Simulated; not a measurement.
# Cr2Se2, a composed functional: a self-consistent calculation at fixed positions

Program: an electronic-structure code (development build), plane waves with its own PAW datasets. The cell is a known structure type with other elements put in, then strained and with its atoms displaced. It was generated, and needn't be a real material.

## Input

Lengths are in Å, energies in eV and positions fractional. Keys for the starting density, mixing and convergence are left out.

```yaml
crystal:
  lattice:
    - [2.051368, 3.205917, 0.01485]
    - [2.029701, -3.191898, 0.008456]
    - [1.269651, -0.001963, -6.373301]
  atoms:
    - { symbol: Cr, position: [0.037386, 0.013648, 0.983385], spin: 3.0 }
    - { symbol: Cr, position: [0.015796, 0.976927, 0.523918], spin: 3.0 }
    - { symbol: Se, position: [0.337804, 0.658013, 0.77207], spin: 0.0 }
    - { symbol: Se, position: [0.60572, 0.221459, 0.281903], spin: 0.0 }
kpoints:
  mp_grid: { grid: [3, 3, 2], shift: [0, 0, 0] }
magnetization:
  spin_polarized: true
scf:
  occupations: { method: fermi_dirac }
hamiltonian:
  pseudopotentials: { kind: paw }
  xc: { preset: r2scan0, exx: 0.088 }
basis:
  ecutwfc: 500
```

## Result

The hybrid ran on the mesh above. Its free energy and density were then corrected to a 5×5×3 mesh, by adding the change that an r2SCAN run showed between the two meshes.

- Free energy: -17722.3177 eV per cell, -4430.5794 eV per atom (its zero depends on the PAW datasets)
- Valence electrons: 60
- k-points at the start of the run: 10
- Spin: collinear
- Total spin moment of the cell: about 8.0 μB

Electrons near each atom are the smooth valence density's integral over a sphere (radii in Å: Cr 1.40, Se 1.40). The spheres may overlap, only waves up to 11 Å⁻¹ are summed, and the values aren't ionic charges. The spin moments are the program's own, from other spheres that don't overlap.

| Atom | Electrons | Spin moment, μB |
|---|---|---|
| Cr 1 | 12.97 | 3.55 |
| Cr 2 | 13.07 | 3.46 |
| Se 3 | 15.26 | -0.10 |
| Se 4 | 15.14 | -0.10 |

Long-wave Fourier components of the smooth valence density, as the integral over the cell of the density times exp(-iG·r), in electrons:

| h k l | d, Å | Re | Im |
|---|---|---|---|
| 0 0 1 | 6.380 | -0.83 | 3.28 |
| 1 0 0 | 3.407 | 4.37 | -6.16 |
| 0 1 0 | 3.385 | 15.7 | -1.13 |
| 1 0 1 | 3.228 | 17.7 | 1.32 |
| 0 1 1 | 3.213 | -21.7 | -4.36 |
| 1 -1 0 | 3.199 | 5.75 | -1.09 |
| 0 0 2 | 3.190 | -2.59 | 6.76 |
| 1 -1 -1 | 2.862 | 17.0 | -1.98 |
| 1 -1 1 | 2.857 | -14.7 | 9.11 |
| 1 0 -1 | 2.823 | -14.8 | -8.70 |
| 0 1 -1 | 2.809 | 17.8 | 6.36 |
| 1 0 2 | 2.541 | 27.9 | -5.39 |
| 0 1 2 | 2.535 | 21.5 | -0.09 |
| 1 -1 -2 | 2.261 | 24.1 | -0.97 |

This state isn't known to be the ground state. The atoms' spin moments are those before the correction to the finer mesh.
